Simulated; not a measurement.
# Li2Br4Rb2, a composed functional: a self-consistent calculation at fixed positions

Program: an electronic-structure code (development build), plane waves with its own PAW datasets. The cell is strained, with displaced atoms. It was generated, and needn't be a real material.

## Input

Lengths are in Å, energies in eV and positions fractional. Keys for the starting density, mixing and convergence are left out.

```yaml
crystal:
  lattice:
    - [-0.057887, 4.357297, -0.079526]
    - [7.574472, -2.27893, 0.04506]
    - [-0.005363, 0.139481, -7.715864]
  atoms:
    - { symbol: Li, position: [0.122444, 0.203448, 0.251072] }
    - { symbol: Li, position: [0.909684, 0.802388, 0.746868] }
    - { symbol: Br, position: [0.009001, 0.99425, 0.995204] }
    - { symbol: Br, position: [0.988098, 0.988923, 0.499533] }
    - { symbol: Br, position: [0.30593, 0.614336, 0.750319] }
    - { symbol: Br, position: [0.695385, 0.395775, 0.256709] }
    - { symbol: Rb, position: [0.631878, 0.254559, 0.747205] }
    - { symbol: Rb, position: [0.356748, 0.744501, 0.24716] }
kpoints:
  mp_grid: { grid: [4, 3, 3], shift: [0.5, 0.0, 0.5] }
magnetization:
  spin_polarized: false
scf:
  occupations: { method: fermi_dirac, width: 0.0383 }
  lower_state_search: "off"
hamiltonian:
  pseudopotentials: { kind: paw }
  xc:
    exchange: { pbe: { weight: 1.0, kappa: 0.929, mu: 0.177 } }
    correlation: lyp
basis:
  ecutwfc: 420
```

## Result

- Free energy: -17952.6730 eV per cell, -2244.0841 eV per atom (its zero depends on the PAW datasets)
- Energy extrapolated to zero smearing: -17952.6730 eV per cell
- Valence electrons: 52
- k-points at the start of the run: 18
- Spin: not polarised

Electrons near each atom are the smooth valence density's integral over a sphere (radii in Å: Li 1.40, Br 1.40, Rb 1.40). The spheres may overlap, only waves up to 11 Å⁻¹ are summed, and the values aren't ionic charges.

| Atom | Electrons |
|---|---|
| Li 1 | 2.69 |
| Li 2 | 2.85 |
| Br 3 | 6.15 |
| Br 4 | 6.15 |
| Br 5 | 6.10 |
| Br 6 | 6.10 |
| Rb 7 | 7.44 |
| Rb 8 | 7.45 |

Long-wave Fourier components of the smooth valence density, as its integral over the cell times exp(-iG·r), in electrons:

| h k l | d, Å | Re | Im |
|---|---|---|---|
| 0 0 1 | 7.712 | -0.32 | 0.19 |
| 0 1 0 | 7.543 | 3.89 | 0.96 |
| 0 1 -1 | 5.394 | -1.84 | -0.31 |
| 0 1 1 | 5.391 | 2.17 | 0.66 |
| 1 -1 0 | 4.213 | 1.03 | -1.07 |
| 1 0 0 | 4.154 | 1.78 | -0.52 |
| 0 0 2 | 3.856 | -14.8 | 0.21 |
| 0 2 0 | 3.772 | -4.11 | 0.82 |
| 1 -1 1 | 3.754 | 1.65 | -0.13 |
| 1 0 1 | 3.711 | -2.85 | -0.78 |
| 1 -1 -1 | 3.644 | -1.77 | -0.02 |
| 1 0 -1 | 3.606 | 2.93 | -0.89 |
| 0 1 -2 | 3.434 | 11.7 | 0.23 |
| 0 1 2 | 3.433 | 12.2 | 0.20 |

This state isn't known to be the ground state.
